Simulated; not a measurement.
# BaTiO3, PBEsol with spin-orbit coupling: a self-consistent calculation at fixed positions

Program: an electronic-structure code (development build), plane waves with its own PAW datasets. The cell is strained, with displaced atoms. It was generated, and needn't be a real material.

## Input

Lengths are in Å, energies in eV and positions fractional. Keys for the starting density, mixing and convergence are left out.

```yaml
crystal:
  lattice:
    - [4.079017, -0.023957, 0.009936]
    - [-0.013638, 4.063245, 0.017057]
    - [0.020194, 0.02723, 4.018558]
  atoms:
    - { symbol: Ba, position: [0.010357, 0.024878, 0.00764] }
    - { symbol: Ti, position: [0.488249, 0.454874, 0.486274], spin: 1, spin_axis: [0.00503, 0.00678, 0.99996] }
    - { symbol: O, position: [0.510727, 0.479123, 0.990001] }
    - { symbol: O, position: [0.030923, 0.513857, 0.529806] }
    - { symbol: O, position: [0.528984, 0.01006, 0.553165] }
kpoints:
  mp_grid: { grid: [5, 5, 5], shift: [0.0, 0.5, 0.0] }
magnetization:
  noncollinear: true
  spin_orbit: true
scf:
  occupations: { method: fermi_dirac }
hamiltonian:
  pseudopotentials: { kind: paw_fr }
  xc: pbesol
basis:
  ecutwfc: 420
```

## Result

- Free energy: -10031.7523 eV per cell, -2006.3505 eV per atom (its zero depends on the PAW datasets)
- Energy extrapolated to zero smearing: -10031.7523 eV per cell
- Valence electrons: 40
- k-points at the start of the run: 125
- Spin: spinor wavefunctions, with every site's spin moment under 0.01 μB

Electrons near each atom are the smooth valence density's integral over a sphere (radii in Å: Ba 1.40, Ti 1.40, O 0.95). The spheres may overlap, only waves up to 11 Å⁻¹ are summed, and the values aren't ionic charges.

| Atom | Electrons |
|---|---|
| Ba 1 | 7.43 |
| Ti 2 | 11.80 |
| O 3 | 5.66 |
| O 4 | 5.66 |
| O 5 | 5.68 |

Long-wave Fourier components of the smooth valence density, as its integral over the cell times exp(-iG·r), in electrons:

| h k l | d, Å | Re | Im |
|---|---|---|---|
| 1 0 0 | 4.079 | -8.53 | -0.73 |
| 0 1 0 | 4.063 | -8.22 | -3.86 |
| 0 0 1 | 4.018 | -8.11 | 2.00 |
| 1 -1 0 | 2.892 | 5.56 | -1.04 |
| 1 0 1 | 2.873 | 5.33 | 0.27 |
| 0 1 1 | 2.873 | 5.42 | 1.56 |
| 1 1 0 | 2.865 | 5.47 | 4.35 |
| 1 0 -1 | 2.852 | 5.61 | 1.14 |
| 0 1 -1 | 2.841 | 5.58 | 0.02 |
| 1 -1 -1 | 2.350 | 7.17 | 2.08 |
| 1 1 1 | 2.347 | 6.60 | -6.25 |
| 1 -1 1 | 2.345 | 6.62 | -2.38 |
| 1 1 -1 | 2.319 | 7.13 | -1.89 |
| 2 0 0 | 2.039 | 14.7 | -2.13 |

This state isn't known to be the ground state.
